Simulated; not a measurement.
# Tl2Se4K2, r2SCAN: a self-consistent calculation at fixed positions

Program: an electronic-structure code (development build), plane waves with its own PAW datasets. The cell is a known structure type with other elements put in, then strained and with its atoms displaced. It was generated, and needn't be a real material.

## Input

Lengths are in Å, energies in eV and positions fractional. Keys for the starting density, mixing and convergence are left out.

```yaml
crystal:
  lattice:
    - [0.128043, -0.092661, 7.007919]
    - [4.617332, -4.214633, 3.645821]
    - [4.494586, 4.219929, -3.481217]
  atoms:
    - { symbol: Tl, position: [0.275696, 0.00291, 0.035389] }
    - { symbol: Tl, position: [0.768654, 0.976225, 0.026359] }
    - { symbol: Se, position: [0.681945, 0.4838, 0.851942] }
    - { symbol: Se, position: [0.175874, 0.16553, 0.491874] }
    - { symbol: Se, position: [0.375755, 0.460587, 0.165184] }
    - { symbol: Se, position: [0.836936, 0.843406, 0.499961] }
    - { symbol: K, position: [0.78073, 0.498961, 0.512245] }
    - { symbol: K, position: [0.256482, 0.489031, 0.503971] }
kpoints:
  mp_grid: { grid: [4, 3, 3], shift: [0.5, 0.0, 0.0] }
magnetization:
  spin_polarized: false
scf:
  occupations: { method: fermi_dirac, width: 0.0682 }
  lower_state_search: "off"
hamiltonian:
  pseudopotentials: { kind: paw }
  xc: r2scan
basis:
  ecutwfc: 500
```

## Result

- Free energy: -47912.9441 eV per cell, -5989.1180 eV per atom (its zero depends on the PAW datasets)
- Energy extrapolated to zero smearing: -47912.8162 eV per cell
- Valence electrons: 108
- k-points at the start of the run: 18
- Spin: not polarised

Electrons near each atom are the smooth valence density's integral over a sphere (radii in Å: Tl 1.40, Se 1.40, K 1.40). The spheres may overlap, only waves up to 11 Å⁻¹ are summed, and the values aren't ionic charges.

| Atom | Electrons |
|---|---|
| Tl 1 | 11.11 |
| Tl 2 | 11.11 |
| Se 3 | 14.78 |
| Se 4 | 14.85 |
| Se 5 | 14.79 |
| Se 6 | 14.83 |
| K 7 | 8.05 |
| K 8 | 8.05 |

Long-wave Fourier components of the smooth valence density, as its integral over the cell times exp(-iG·r), in electrons:

| h k l | d, Å | Re | Im |
|---|---|---|---|
| 0 0 1 | 6.157 | -6.73 | -5.00 |
| 0 1 0 | 6.144 | -6.57 | -4.62 |
| 1 1 0 | 5.651 | -3.01 | 1.13 |
| 1 0 -1 | 5.456 | -3.37 | -0.40 |
| 1 1 -1 | 5.437 | 1.59 | -2.15 |
| 1 0 0 | 5.291 | -1.55 | 2.28 |
| 0 1 1 | 4.554 | 1.00 | -4.52 |
| 0 1 -1 | 4.170 | 4.58 | 3.58 |
| 1 2 0 | 3.538 | -35.8 | 0.45 |
| 1 1 1 | 3.502 | 34.2 | -1.51 |
| 2 1 -1 | 3.501 | 20.1 | -4.42 |
| 1 0 -2 | 3.446 | 34.2 | -2.55 |
| 1 -1 -1 | 3.404 | -28.5 | 2.93 |
| 1 2 -1 | 3.389 | 30.9 | -0.79 |

This state isn't known to be the ground state.
